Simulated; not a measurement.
# LaFeO3, ωPBEh: a self-consistent calculation at fixed positions

Program: an electronic-structure code (development build), plane waves with its own PAW datasets. The cell is a known structure type with other elements put in, at an estimated volume. It was generated, and needn't be a real material.

## Input

Lengths are in Å, energies in eV and positions fractional. Keys for the starting density, mixing and convergence are left out.

```yaml
crystal:
  lattice:
    - [3.85439252, 0.0, 0.0]
    - [0.0, 3.85439252, 0.0]
    - [0.0, 0.0, 3.85439252]
  atoms:
    - { symbol: La, position: [0.5, 0.5, 0.5] }
    - { symbol: Fe, position: [0.0, 0.0, 0.0], spin: 4.0 }
    - { symbol: O, position: [0.5, 0.0, 0.0] }
    - { symbol: O, position: [0.0, 0.5, 0.0] }
    - { symbol: O, position: [0.0, 0.0, 0.5] }
kpoints:
  mp_grid: { grid: [5, 5, 5], shift: [0, 0, 0] }
magnetization:
  spin_polarized: true
scf:
  occupations: { method: fermi_dirac }
hamiltonian:
  pseudopotentials: { kind: paw }
  xc: wpbeh
basis:
  ecutwfc: 420
```

## Result

- Free energy: -12437.4555 eV per cell, -2487.4911 eV per atom (its zero depends on the PAW datasets)
- Energy extrapolated to zero smearing: -12437.4552 eV per cell
- Valence electrons: 45
- k-points at the start of the run: 10
- Spin: collinear
- Total spin moment of the cell: about 5.0 μB

Electrons near each atom are the smooth valence density's integral over a sphere (radii in Å: La 1.40, Fe 1.40, O 0.95). The spheres may overlap, only waves up to 11 Å⁻¹ are summed, and the values aren't ionic charges. The spin moments are the program's own, from other spheres that don't overlap.

| Atom | Electrons | Spin moment, μB |
|---|---|---|
| La 1 | 8.03 | -0.01 |
| Fe 2 | 16.62 | 3.99 |
| O 3 | 5.81 | 0.21 |
| O 4 | 5.81 | 0.21 |
| O 5 | 5.81 | 0.21 |

Long-wave Fourier components of the smooth valence density, as its integral over the cell times exp(-iG·r), in electrons:

| h k l | d, Å | Re | Im |
|---|---|---|---|
| 0 0 1 | 3.854 | 12.1 | 0.00 |
| 0 1 0 | 3.854 | 12.1 | 0.00 |
| 1 0 0 | 3.854 | 12.1 | 0.00 |
| 0 1 1 | 2.725 | 9.60 | 0.00 |
| 0 1 -1 | 2.725 | 9.60 | 0.00 |
| 1 0 1 | 2.725 | 9.60 | 0.00 |
| 1 0 -1 | 2.725 | 9.60 | 0.00 |
| 1 1 0 | 2.725 | 9.60 | 0.00 |
| 1 -1 0 | 2.725 | 9.60 | 0.00 |
| 1 1 1 | 2.225 | -3.45 | 0.00 |
| 1 1 -1 | 2.225 | -3.45 | 0.00 |
| 1 -1 1 | 2.225 | -3.45 | 0.00 |
| 1 -1 -1 | 2.225 | -3.45 | 0.00 |
| 0 0 2 | 1.927 | 17.9 | 0.00 |

This state isn't known to be the ground state. A hybrid can settle in a wrong state on a partly filled d or f shell, so these values are doubtful.
